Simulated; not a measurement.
# O6Ba2YRu, PBE: a self-consistent calculation at fixed positions

Program: an electronic-structure code (development build), plane waves with its own PAW datasets. The cell matches entry 1529601 of the Crystallography Open Database, at 0.997 times its volume per atom.

## Input

Lengths are in Å, energies in eV and positions fractional. Keys for the starting density, mixing and convergence are left out.

```yaml
crystal:
  lattice:
    - [0.0, 4.164663, 4.164663]
    - [4.164663, 0.0, 4.164663]
    - [4.164663, 4.164663, 0.0]
  atoms:
    - { symbol: O, position: [0.7343, 0.2657, 0.2657] }
    - { symbol: O, position: [0.2657, 0.7343, 0.2657] }
    - { symbol: O, position: [0.2657, 0.7343, 0.7343] }
    - { symbol: O, position: [0.7343, 0.2657, 0.7343] }
    - { symbol: O, position: [0.2657, 0.2657, 0.7343] }
    - { symbol: O, position: [0.7343, 0.7343, 0.2657] }
    - { symbol: Ba, position: [0.25, 0.25, 0.25] }
    - { symbol: Ba, position: [0.75, 0.75, 0.75] }
    - { symbol: "Y", position: [0.0, 0.0, 0.0] }
    - { symbol: Ru, position: [0.5, 0.5, 0.5] }
kpoints:
  mp_grid: { grid: [4, 4, 4], shift: [0.0, 0.0, 0.0] }
magnetization:
  spin_polarized: false
scf:
  occupations: { method: fermi_dirac }
  lower_state_search: "off"
hamiltonian:
  pseudopotentials: { kind: paw }
  xc: pbe
basis:
  ecutwfc: 420
```

## Result

- Free energy: -25040.5329 eV per cell, -2504.0533 eV per atom (its zero depends on the PAW datasets)
- Energy extrapolated to zero smearing: -25040.4134 eV per cell
- Valence electrons: 83
- k-points at the start of the run: 8
- Spin: not polarised

Electrons near each atom are the smooth valence density's integral over a sphere (radii in Å: O 0.95, Ba 1.40, Y 1.40, Ru 1.40). The spheres may overlap, only waves up to 11 Å⁻¹ are summed, and the values aren't ionic charges.

| Atom | Electrons |
|---|---|
| O 1 | 5.69 |
| O 2 | 5.69 |
| O 3 | 5.69 |
| O 4 | 5.69 |
| O 5 | 5.69 |
| O 6 | 5.69 |
| Ba 7 | 7.38 |
| Ba 8 | 7.38 |
| Y 9 | 9.25 |
| Ru 10 | 15.94 |

Long-wave Fourier components of the smooth valence density, as its integral over the cell times exp(-iG·r), in electrons:

| h k l | d, Å | Re | Im |
|---|---|---|---|
| 0 0 1 | 4.809 | -8.02 | 0.00 |
| 0 1 0 | 4.809 | -8.02 | 0.00 |
| 1 0 0 | 4.809 | -8.02 | 0.00 |
| 1 1 1 | 4.809 | -8.02 | 0.00 |
| 0 1 1 | 4.165 | 18.7 | 0.00 |
| 1 0 1 | 4.165 | 18.7 | 0.00 |
| 1 1 0 | 4.165 | 18.7 | 0.00 |
| 0 1 -1 | 2.945 | 12.4 | 0.00 |
| 1 0 -1 | 2.945 | 12.4 | 0.00 |
| 1 1 2 | 2.945 | 12.4 | 0.00 |
| 1 -1 0 | 2.945 | 12.4 | 0.00 |
| 1 2 1 | 2.945 | 12.4 | 0.00 |
| 2 1 1 | 2.945 | 12.4 | 0.00 |
| 0 1 2 | 2.511 | -2.89 | 0.00 |

This state isn't known to be the ground state.
